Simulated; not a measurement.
# O6I2Sn4, PBE: a self-consistent calculation at fixed positions

Program: an electronic-structure code (development build), plane waves with its own PAW datasets. The cell is a known structure type with other elements put in, at an estimated volume. It was generated, and needn't be a real material.

## Input

Lengths are in Å, energies in eV and positions fractional. Keys for the starting density, mixing and convergence are left out.

```yaml
crystal:
  lattice:
    - [0.0, 4.291471, 0.0]
    - [6.628168, -2.145736, 0.0]
    - [0.0, 0.0, -9.170063]
  atoms:
    - { symbol: O, position: [0.2085, 0.417, 0.462] }
    - { symbol: O, position: [0.7915, 0.583, 0.962] }
    - { symbol: O, position: [0.2085, 0.417, 0.038] }
    - { symbol: O, position: [0.7915, 0.583, 0.538] }
    - { symbol: I, position: [0.0167, 0.0334, 0.75] }
    - { symbol: I, position: [0.9833, 0.9666, 0.25] }
    - { symbol: O, position: [0.2887, 0.5774, 0.75] }
    - { symbol: O, position: [0.7113, 0.4226, 0.25] }
    - { symbol: Sn, position: [0.362, 0.724, 0.5641] }
    - { symbol: Sn, position: [0.638, 0.276, 0.0641] }
    - { symbol: Sn, position: [0.362, 0.724, 0.9359] }
    - { symbol: Sn, position: [0.638, 0.276, 0.4359] }
kpoints:
  mp_grid: { grid: [5, 3, 2], shift: [0.0, 0.5, 0.0] }
magnetization:
  spin_polarized: false
scf:
  occupations: { method: cold, width: 0.0686 }
  lower_state_search: "off"
hamiltonian:
  pseudopotentials: { kind: paw }
  xc: pbe
basis:
  ecutwfc: 420
```

## Result

- Free energy: -42518.5240 eV per cell, -3543.2103 eV per atom (its zero depends on the PAW datasets)
- Energy extrapolated to zero smearing: -42518.5234 eV per cell
- Valence electrons: 126
- k-points at the start of the run: 16
- Spin: not polarised

Electrons near each atom are the smooth valence density's integral over a sphere (radii in Å: O 0.95, I 1.40, Sn 1.40). The spheres may overlap, only waves up to 11 Å⁻¹ are summed, and the values aren't ionic charges.

| Atom | Electrons |
|---|---|
| O 1 | 5.47 |
| O 2 | 5.47 |
| O 3 | 5.47 |
| O 4 | 5.47 |
| I 5 | 15.01 |
| I 6 | 15.01 |
| O 7 | 5.67 |
| O 8 | 5.67 |
| Sn 9 | 12.18 |
| Sn 10 | 12.18 |
| Sn 11 | 12.18 |
| Sn 12 | 12.18 |

Long-wave Fourier components of the smooth valence density, as its integral over the cell times exp(-iG·r), in electrons:

| h k l | d, Å | Re | Im |
|---|---|---|---|
| 0 1 0 | 6.628 | -8.62 | 0.00 |
| 0 1 1 | 5.372 | -19.4 | 0.00 |
| 0 1 -1 | 5.372 | 19.4 | 0.00 |
| 0 0 2 | 4.585 | 10.7 | 0.00 |
| 1 0 0 | 4.083 | 2.14 | 0.00 |
| 1 -1 0 | 4.083 | 2.14 | 0.00 |
| 0 1 2 | 3.771 | -33.8 | 0.00 |
| 0 1 -2 | 3.771 | -33.8 | 0.00 |
| 1 0 1 | 3.730 | 18.8 | 0.00 |
| 1 0 -1 | 3.730 | -18.8 | 0.00 |
| 1 -1 1 | 3.730 | -18.8 | 0.00 |
| 1 -1 -1 | 3.730 | 18.8 | 0.00 |
| 0 2 0 | 3.314 | 2.00 | 0.00 |
| 0 2 1 | 3.117 | 23.8 | 0.00 |

This state isn't known to be the ground state.
